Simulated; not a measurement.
# As2Os2O7, PBE: a self-consistent calculation at fixed positions

Program: an electronic-structure code (development build), plane waves with its own PAW datasets. The cell is a known structure type with other elements put in, then strained and with its atoms displaced. It was generated, and needn't be a real material.

## Input

Lengths are in Å, energies in eV and positions fractional. Keys for the starting density, mixing and convergence are left out.

```yaml
crystal:
  lattice:
    - [3.380109, 4.366585, 0.003187]
    - [3.405607, -4.386227, -0.063142]
    - [1.105168, -0.03855, -4.712429]
  atoms:
    - { symbol: As, position: [0.792507, 0.75292, 0.396599] }
    - { symbol: As, position: [0.237449, 0.200002, 0.570945] }
    - { symbol: Os, position: [0.704868, 0.32795, 0.980024] }
    - { symbol: Os, position: [0.331091, 0.710046, 0.030712] }
    - { symbol: O, position: [0.630651, 0.586946, 0.71463] }
    - { symbol: O, position: [0.411603, 0.411917, 0.281343] }
    - { symbol: O, position: [0.008745, 0.003184, 0.478101] }
    - { symbol: O, position: [0.597232, 0.93596, 0.231843] }
    - { symbol: O, position: [0.057412, 0.382566, 0.82528] }
    - { symbol: O, position: [0.395611, 0.076443, 0.815346] }
    - { symbol: O, position: [0.927526, 0.612747, 0.217014] }
kpoints:
  mp_grid: { grid: [4, 4, 4], shift: [0.0, 0.0, 0.5] }
magnetization:
  spin_polarized: false
scf:
  occupations: { method: fermi_dirac }
  lower_state_search: "off"
hamiltonian:
  pseudopotentials: { kind: paw }
  xc: pbe
basis:
  ecutwfc: 420
```

## Result

- Free energy: -36436.9508 eV per cell, -3312.4501 eV per atom (its zero depends on the PAW datasets)
- Energy extrapolated to zero smearing: -36436.8520 eV per cell
- Valence electrons: 104
- k-points at the start of the run: 32
- Spin: not polarised

Electrons near each atom are the smooth valence density's integral over a sphere (radii in Å: As 1.40, Os 1.40, O 0.95). The spheres may overlap, only waves up to 11 Å⁻¹ are summed, and the values aren't ionic charges.

| Atom | Electrons |
|---|---|
| As 1 | 17.21 |
| As 2 | 16.34 |
| Os 3 | 14.99 |
| Os 4 | 14.71 |
| O 5 | 5.88 |
| O 6 | 5.84 |
| O 7 | 6.01 |
| O 8 | 5.68 |
| O 9 | 5.64 |
| O 10 | 5.78 |
| O 11 | 6.04 |

Long-wave Fourier components of the smooth valence density, as its integral over the cell times exp(-iG·r), in electrons:

| h k l | d, Å | Re | Im |
|---|---|---|---|
| 0 1 0 | 5.271 | -7.38 | 1.08 |
| 1 0 0 | 5.261 | -7.34 | 1.73 |
| 0 0 1 | 4.702 | 2.47 | -4.53 |
| 1 -1 0 | 4.376 | 11.8 | -7.69 |
| 0 1 1 | 3.916 | 5.36 | 0.48 |
| 1 0 1 | 3.869 | -2.51 | 0.86 |
| 1 1 0 | 3.296 | -10.6 | -6.81 |
| 1 0 -1 | 3.229 | -22.8 | 1.46 |
| 1 -1 -1 | 3.228 | -42.1 | 5.67 |
| 0 1 -1 | 3.207 | -30.9 | -0.45 |
| 1 -1 1 | 3.180 | -36.3 | 2.66 |
| 1 1 1 | 3.062 | 38.9 | -2.84 |
| 1 -2 0 | 2.670 | 10.9 | 1.75 |
| 2 -1 0 | 2.666 | 15.1 | -1.70 |

This state isn't known to be the ground state.
